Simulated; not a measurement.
# Te8Np6, PBE: a self-consistent calculation at fixed positions

Program: an electronic-structure code (development build), plane waves with its own PAW datasets. The cell matches entry 1538881 of the Crystallography Open Database, at 1.023 times its volume per atom.

## Input

Lengths are in Å, energies in eV and positions fractional. Keys for the starting density, mixing and convergence are left out.

```yaml
crystal:
  lattice:
    - [-4.73749274, 4.73749274, 4.73749274]
    - [4.73749274, -4.73749274, 4.73749274]
    - [4.73749274, 4.73749274, -4.73749274]
  atoms:
    - { symbol: Te, position: [0.166, 0.166, 0.166] }
    - { symbol: Te, position: [0.834, 0.5, 0.0] }
    - { symbol: Te, position: [0.5, 0.0, 0.334] }
    - { symbol: Te, position: [0.0, 0.834, 0.5] }
    - { symbol: Te, position: [0.334, 0.5, 0.0] }
    - { symbol: Te, position: [0.666, 0.666, 0.666] }
    - { symbol: Te, position: [0.0, 0.334, 0.5] }
    - { symbol: Te, position: [0.5, 0.0, 0.834] }
    - { symbol: Np, position: [0.25, 0.625, 0.375], spin: 3.0 }
    - { symbol: Np, position: [0.375, 0.25, 0.625], spin: 3.0 }
    - { symbol: Np, position: [0.75, 0.875, 0.125], spin: 3.0 }
    - { symbol: Np, position: [0.125, 0.75, 0.875], spin: 3.0 }
    - { symbol: Np, position: [0.625, 0.375, 0.25], spin: 3.0 }
    - { symbol: Np, position: [0.875, 0.125, 0.75], spin: 3.0 }
kpoints:
  mp_grid: { grid: [3, 3, 3], shift: [0.0, 0.0, 0.0] }
magnetization:
  spin_polarized: true
scf:
  occupations: { method: fermi_dirac }
  lower_state_search: "off"
hamiltonian:
  pseudopotentials: { kind: paw }
  xc: pbe
basis:
  ecutwfc: 420
```

## Result

- Free energy: -143238.4107 eV per cell, -10231.3150 eV per atom (its zero depends on the PAW datasets)
- Energy extrapolated to zero smearing: -143237.7439 eV per cell
- Valence electrons: 218
- k-points at the start of the run: 4
- Spin: collinear

Electrons near each atom are the smooth valence density's integral over a sphere (radii in Å: Te 1.40, Np 1.40). The spheres may overlap, only waves up to 11 Å⁻¹ are summed, and the values aren't ionic charges. The spin moments are the program's own, from other spheres that don't overlap.

| Atom | Electrons | Spin moment, μB |
|---|---|---|
| Te 1 | 14.21 | -0.10 |
| Te 2 | 14.21 | -0.10 |
| Te 3 | 14.21 | -0.10 |
| Te 4 | 14.21 | -0.10 |
| Te 5 | 14.21 | -0.10 |
| Te 6 | 14.21 | -0.10 |
| Te 7 | 14.21 | -0.10 |
| Te 8 | 14.21 | -0.10 |
| Np 9 | 12.05 | 4.05 |
| Np 10 | 12.05 | 4.05 |
| Np 11 | 12.05 | 4.05 |
| Np 12 | 12.05 | 4.05 |
| Np 13 | 12.05 | 4.05 |
| Np 14 | 12.05 | 4.05 |

Long-wave Fourier components of the smooth valence density, as the integral over the cell of the density times exp(-iG·r), in electrons:

| h k l | d, Å | Re | Im |
|---|---|---|---|
| 0 1 1 | 3.868 | -16.3 | 5.08 |
| 0 1 -2 | 3.868 | -16.3 | 5.08 |
| 0 2 -1 | 3.868 | 16.3 | 5.08 |
| 1 0 1 | 3.868 | -16.3 | 5.08 |
| 1 0 -2 | 3.868 | 16.3 | -5.08 |
| 1 1 0 | 3.868 | -16.3 | 5.08 |
| 1 1 -2 | 3.868 | 16.3 | -5.08 |
| 1 -2 0 | 3.868 | -16.3 | 5.08 |
| 1 -2 1 | 3.868 | 16.3 | -5.08 |
| 2 0 -1 | 3.868 | -16.3 | -5.08 |
| 2 -1 0 | 3.868 | 16.3 | 5.08 |
| 2 -1 -1 | 3.868 | 16.3 | 5.08 |
| 0 0 2 | 3.350 | 5.75 | 0.00 |
| 0 2 0 | 3.350 | 5.75 | 0.00 |

This state isn't known to be the ground state. An open f shell has many self-consistent states, and a run often ends in a higher one.
